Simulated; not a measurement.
# B4Dy, PBE: a self-consistent calculation at fixed positions

Program: an electronic-structure code (development build), plane waves with its own PAW datasets. The cell is a known structure type with other elements put in, then strained and with its atoms displaced. It was generated, and needn't be a real material.

## Input

Lengths are in Å, energies in eV and positions fractional. Keys for the starting density, mixing and convergence are left out.

```yaml
crystal:
  lattice:
    - [-0.018069, 3.388822, 0.06865]
    - [3.376288, -0.018069, 0.045562]
    - [1.619391, 1.595397, -4.272431]
  atoms:
    - { symbol: B, position: [0.352271, 0.34289, 0.273848] }
    - { symbol: B, position: [0.633728, 0.627366, 0.75035] }
    - { symbol: B, position: [0.746188, 0.263099, 0.502629] }
    - { symbol: B, position: [0.252207, 0.735665, 0.515696] }
    - { symbol: Dy, position: [0.984633, 0.999334, 0.00842] }
kpoints:
  mp_grid: { grid: [6, 6, 4], shift: [0.0, 0.5, 0.5] }
magnetization:
  spin_polarized: false
scf:
  occupations: { method: fermi_dirac }
  lower_state_search: "off"
hamiltonian:
  pseudopotentials: { kind: paw }
  xc: pbe
basis:
  ecutwfc: 420
```

## Result

- Free energy: -11225.6717 eV per cell, -2245.1343 eV per atom (its zero depends on the PAW datasets)
- Energy extrapolated to zero smearing: -11225.3590 eV per cell
- Valence electrons: 32
- k-points at the start of the run: 72
- Spin: not polarised

Electrons near each atom are the smooth valence density's integral over a sphere (radii in Å: B 1.15, Dy 1.40). The spheres may overlap, only waves up to 11 Å⁻¹ are summed, and the values aren't ionic charges.

| Atom | Electrons |
|---|---|
| B 1 | 2.89 |
| B 2 | 2.88 |
| B 3 | 2.81 |
| B 4 | 2.81 |
| Dy 5 | 18.23 |

Long-wave Fourier components of the smooth valence density, as its integral over the cell times exp(-iG·r), in electrons:

| h k l | d, Å | Re | Im |
|---|---|---|---|
| 0 0 1 | 4.326 | 11.3 | -0.57 |
| 1 0 0 | 3.199 | 11.2 | 1.20 |
| 0 1 0 | 3.174 | 11.1 | -0.13 |
| 0 1 1 | 3.115 | 11.0 | -0.69 |
| 1 0 1 | 3.110 | 11.0 | 0.64 |
| 1 -1 0 | 2.405 | 10.4 | 0.87 |
| 1 1 1 | 2.377 | 10.3 | 0.71 |
| 1 0 -1 | 2.242 | 10.9 | 1.61 |
| 0 1 -1 | 2.223 | 11.1 | 0.78 |
| 0 1 2 | 2.163 | 10.3 | -1.00 |
| 0 0 2 | 2.163 | 9.18 | -0.92 |
| 1 0 2 | 2.152 | 10.2 | -0.17 |
| 1 1 0 | 2.127 | 10.2 | 0.89 |
| 1 -1 -1 | 2.110 | 10.2 | 1.39 |

This state isn't known to be the ground state.
